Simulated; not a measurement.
# YPt2Ge2, PBE: a self-consistent calculation at fixed positions

Program: an electronic-structure code (development build), plane waves with its own PAW datasets. The cell is a known structure type with other elements put in, at an estimated volume. It was generated, and needn't be a real material.

## Input

Lengths are in Å, energies in eV and positions fractional. Keys for the starting density, mixing and convergence are left out.

```yaml
crystal:
  lattice:
    - [0.0, 4.241138, 0.0]
    - [4.241138, 0.0, 0.0]
    - [2.120569, 2.120569, -4.866588]
  atoms:
    - { symbol: "Y", position: [0.0, 0.0, 0.0] }
    - { symbol: Pt, position: [0.75, 0.25, 0.5] }
    - { symbol: Pt, position: [0.25, 0.75, 0.5] }
    - { symbol: Ge, position: [0.375, 0.375, 0.25] }
    - { symbol: Ge, position: [0.625, 0.625, 0.75] }
kpoints:
  mp_grid: { grid: [5, 5, 4], shift: [0.5, 0.5, 0.0] }
magnetization:
  spin_polarized: false
scf:
  occupations: { method: fermi_dirac }
  lower_state_search: "off"
hamiltonian:
  pseudopotentials: { kind: paw }
  xc: pbe
basis:
  ecutwfc: 420
```

## Result

- Free energy: -37488.4236 eV per cell, -7497.6847 eV per atom (its zero depends on the PAW datasets)
- Energy extrapolated to zero smearing: -37488.3793 eV per cell
- Valence electrons: 75
- k-points at the start of the run: 33
- Spin: not polarised

Electrons near each atom are the smooth valence density's integral over a sphere (radii in Å: Y 1.40, Pt 1.40, Ge 1.40). The spheres may overlap, only waves up to 11 Å⁻¹ are summed, and the values aren't ionic charges.

| Atom | Electrons |
|---|---|
| Y 1 | 8.82 |
| Pt 2 | 17.32 |
| Pt 3 | 17.32 |
| Ge 4 | 13.58 |
| Ge 5 | 13.58 |

Long-wave Fourier components of the smooth valence density, as the integral over the cell of the density times exp(-iG·r), in electrons:

| h k l | d, Å | Re | Im |
|---|---|---|---|
| 0 0 1 | 4.867 | -21.5 | 0.00 |
| 0 1 0 | 3.888 | -8.80 | 0.00 |
| 0 1 1 | 3.888 | -8.80 | 0.00 |
| 1 0 0 | 3.888 | -8.80 | 0.00 |
| 1 0 1 | 3.888 | -8.80 | 0.00 |
| 1 1 1 | 2.999 | 2.72 | 0.00 |
| 1 -1 0 | 2.999 | 2.72 | 0.00 |
| 0 1 2 | 2.577 | 16.7 | 0.00 |
| 0 1 -1 | 2.577 | 16.7 | 0.00 |
| 1 0 2 | 2.577 | 16.7 | 0.00 |
| 1 0 -1 | 2.577 | 16.7 | 0.00 |
| 1 1 0 | 2.553 | 22.5 | 0.00 |
| 1 1 2 | 2.553 | 22.5 | 0.00 |
| 1 -1 1 | 2.553 | 22.5 | 0.00 |

This state isn't known to be the ground state.
